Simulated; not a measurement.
# Lu2Na2S4, a composed functional: a self-consistent calculation at fixed positions

Program: an electronic-structure code (development build), plane waves with its own PAW datasets. The cell is a crystal's, with a point defect. It was generated, and needn't be a real material.

## Input

Lengths are in Å, energies in eV and positions fractional. Keys for the starting density, mixing and convergence are left out.

```yaml
crystal:
  lattice:
    - [5.828141, 3.329787, -0.027896]
    - [-1.942371, 3.329195, 0.014046]
    - [-0.035834, -2.212567, 6.780217]
  atoms:
    - { symbol: Lu, position: [0.242524, 0.745313, 0.522037] }
    - { symbol: Na, position: [0.734787, 0.260661, 0.486484] }
    - { symbol: Na, position: [0.992975, 0.985901, 0.006138] }
    - { symbol: Lu, position: [0.485206, 0.506802, 0.992096] }
    - { symbol: S, position: [0.145784, 0.324593, 0.723509] }
    - { symbol: S, position: [0.620079, 0.877723, 0.777266] }
    - { symbol: S, position: [0.404571, 0.115852, 0.273755] }
    - { symbol: S, position: [0.865424, 0.65736, 0.291509] }
kpoints:
  mp_grid: { grid: [3, 5, 3], shift: [0.5, 0.5, 0.0] }
magnetization:
  spin_polarized: false
scf:
  occupations: { method: fermi_dirac }
  lower_state_search: "off"
hamiltonian:
  pseudopotentials: { kind: paw }
  xc: { exchange: { slater: 0.59, pbe: 0.41 }, correlation: lda }
basis:
  ecutwfc: 420
```

## Result

- Free energy: -35781.6231 eV per cell, -4472.7029 eV per atom (its zero depends on the PAW datasets)
- Energy extrapolated to zero smearing: -35781.6230 eV per cell
- Valence electrons: 92
- k-points at the start of the run: 23
- Spin: not polarised

Electrons near each atom are the smooth valence density's integral over a sphere (radii in Å: Lu 1.40, Na 1.40, S 1.32). The spheres may overlap, only waves up to 11 Å⁻¹ are summed, and the values aren't ionic charges.

| Atom | Electrons |
|---|---|
| Lu 1 | 22.89 |
| Na 2 | 8.51 |
| Na 3 | 8.27 |
| Lu 4 | 22.79 |
| S 5 | 5.51 |
| S 6 | 5.41 |
| S 7 | 5.37 |
| S 8 | 5.34 |

Long-wave Fourier components of the smooth valence density, as its integral over the cell times exp(-iG·r), in electrons:

| h k l | d, Å | Re | Im |
|---|---|---|---|
| 0 0 1 | 6.782 | -1.96 | 3.18 |
| 1 0 0 | 6.614 | -15.4 | -15.6 |
| 1 0 -1 | 5.199 | -20.1 | 13.4 |
| 1 0 1 | 4.377 | -9.29 | 10.6 |
| 0 1 0 | 3.714 | -11.2 | 13.2 |
| 0 1 -1 | 3.700 | -7.96 | -8.64 |
| 0 0 2 | 3.391 | 37.5 | 0.10 |
| 1 -1 0 | 3.316 | 1.19 | 0.58 |
| 2 0 0 | 3.307 | -0.01 | 0.88 |
| 1 1 -1 | 3.284 | 0.09 | -2.30 |
| 1 0 -2 | 3.251 | -1.63 | -7.98 |
| 2 0 -1 | 3.195 | 37.2 | 8.23 |
| 1 -1 1 | 3.177 | 36.9 | 4.61 |
| 1 1 0 | 3.166 | 37.1 | 3.54 |

This state isn't known to be the ground state.
